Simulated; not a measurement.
# Sm4Si8Ru8, a composed functional: a self-consistent calculation at fixed positions

Program: an electronic-structure code (development build), plane waves with its own PAW datasets. The cell is strained, with displaced atoms. It was generated, and needn't be a real material.

## Input

Lengths are in Å, energies in eV and positions fractional. Keys for the starting density, mixing and convergence are left out.

```yaml
crystal:
  lattice:
    - [-2.100338, 2.146579, 4.888324]
    - [6.212576, 2.085275, 4.876609]
    - [2.039033, 6.36914, -4.884312]
  atoms:
    - { symbol: Sm, position: [0.012806, 6.6e-05, 0.001772], spin: 5.0 }
    - { symbol: Sm, position: [0.514853, 0.505212, 0.997915], spin: 5.0 }
    - { symbol: Sm, position: [0.494246, 0.006543, 0.503631], spin: 5.0 }
    - { symbol: Sm, position: [0.032482, 0.50093, 0.507421], spin: 5.0 }
    - { symbol: Si, position: [0.87775, 0.186068, 0.315093] }
    - { symbol: Si, position: [0.372839, 0.688063, 0.311091] }
    - { symbol: Si, position: [0.378553, 0.192584, 0.811737] }
    - { symbol: Si, position: [0.877831, 0.681059, 0.819188] }
    - { symbol: Si, position: [0.109559, 0.318114, 0.184321] }
    - { symbol: Si, position: [0.622858, 0.799385, 0.17581] }
    - { symbol: Si, position: [0.62791, 0.325982, 0.683468] }
    - { symbol: Si, position: [0.113414, 0.81703, 0.678174] }
    - { symbol: Ru, position: [0.006652, 0.116171, 0.630279], spin: -2.0 }
    - { symbol: Ru, position: [0.508425, 0.629819, 0.613795], spin: -2.0 }
    - { symbol: Ru, position: [0.504053, 0.126844, 0.134801], spin: -2.0 }
    - { symbol: Ru, position: [0.996557, 0.628383, 0.133501], spin: -2.0 }
    - { symbol: Ru, position: [0.995072, 0.36792, 0.868006], spin: -2.0 }
    - { symbol: Ru, position: [0.51075, 0.874068, 0.880751], spin: -2.0 }
    - { symbol: Ru, position: [0.49328, 0.366215, 0.372976], spin: -2.0 }
    - { symbol: Ru, position: [0.002249, 0.869233, 0.371601], spin: -2.0 }
kpoints:
  mp_grid: { grid: [4, 3, 3], shift: [0.5, 0.0, 0.5] }
magnetization:
  spin_polarized: true
scf:
  occupations: { method: fermi_dirac }
hamiltonian:
  pseudopotentials: { kind: paw }
  xc: { exchange: r2scan, correlation: pbe }
basis:
  ecutwfc: 500
```

## Result

- Free energy: -85276.1179 eV per cell, -4263.8059 eV per atom (its zero depends on the PAW datasets)
- Energy extrapolated to zero smearing: -85275.8298 eV per cell
- Valence electrons: 224
- k-points at the start of the run: 18
- Spin: collinear

Electrons near each atom are the smooth valence density's integral over a sphere (radii in Å: Sm 1.40, Si 1.40, Ru 1.40). The spheres may overlap, only waves up to 11 Å⁻¹ are summed, and the values aren't ionic charges. The spin moments are the program's own, from other spheres that don't overlap.

| Atom | Electrons | Spin moment, μB |
|---|---|---|
| Sm 1 | 13.68 | 5.45 |
| Sm 2 | 13.70 | 5.42 |
| Sm 3 | 13.68 | 5.44 |
| Sm 4 | 13.70 | 5.43 |
| Si 5 | 3.86 | 0.00 |
| Si 6 | 3.94 | 0.00 |
| Si 7 | 3.77 | 0.00 |
| Si 8 | 3.84 | 0.00 |
| Si 9 | 3.88 | 0.00 |
| Si 10 | 3.99 | 0.00 |
| Si 11 | 3.99 | 0.00 |
| Si 12 | 3.85 | 0.00 |
| Ru 13 | 15.38 | -0.01 |
| Ru 14 | 15.40 | -0.02 |
| Ru 15 | 15.28 | -0.02 |
| Ru 16 | 15.47 | -0.01 |
| Ru 17 | 15.41 | -0.01 |
| Ru 18 | 15.37 | -0.01 |
| Ru 19 | 15.36 | -0.03 |
| Ru 20 | 15.38 | 0.00 |

Long-wave Fourier components of the smooth valence density, as its integral over the cell times exp(-iG·r), in electrons:

| h k l | d, Å | Re | Im |
|---|---|---|---|
| 0 0 1 | 7.803 | -1.20 | -0.89 |
| 0 1 0 | 7.641 | 0.88 | 0.53 |
| 0 1 1 | 5.905 | 1.76 | 0.51 |
| 1 1 0 | 5.175 | -0.95 | 0.34 |
| 1 0 -1 | 5.133 | 1.56 | 3.50 |
| 1 0 0 | 5.114 | 0.16 | -1.19 |
| 0 1 -1 | 5.102 | -0.42 | 0.29 |
| 1 1 -1 | 4.884 | -56.7 | -5.19 |
| 1 1 1 | 3.904 | 35.5 | -5.41 |
| 0 0 2 | 3.902 | 29.9 | -1.61 |
| 1 -1 -1 | 3.828 | 33.7 | -2.04 |
| 0 2 0 | 3.821 | 28.6 | -1.64 |
| 1 0 -2 | 3.766 | -4.63 | -1.15 |
| 1 2 0 | 3.761 | 1.56 | -0.91 |

This state isn't known to be the ground state. An open f shell has many self-consistent states, and a run often ends in a higher one.
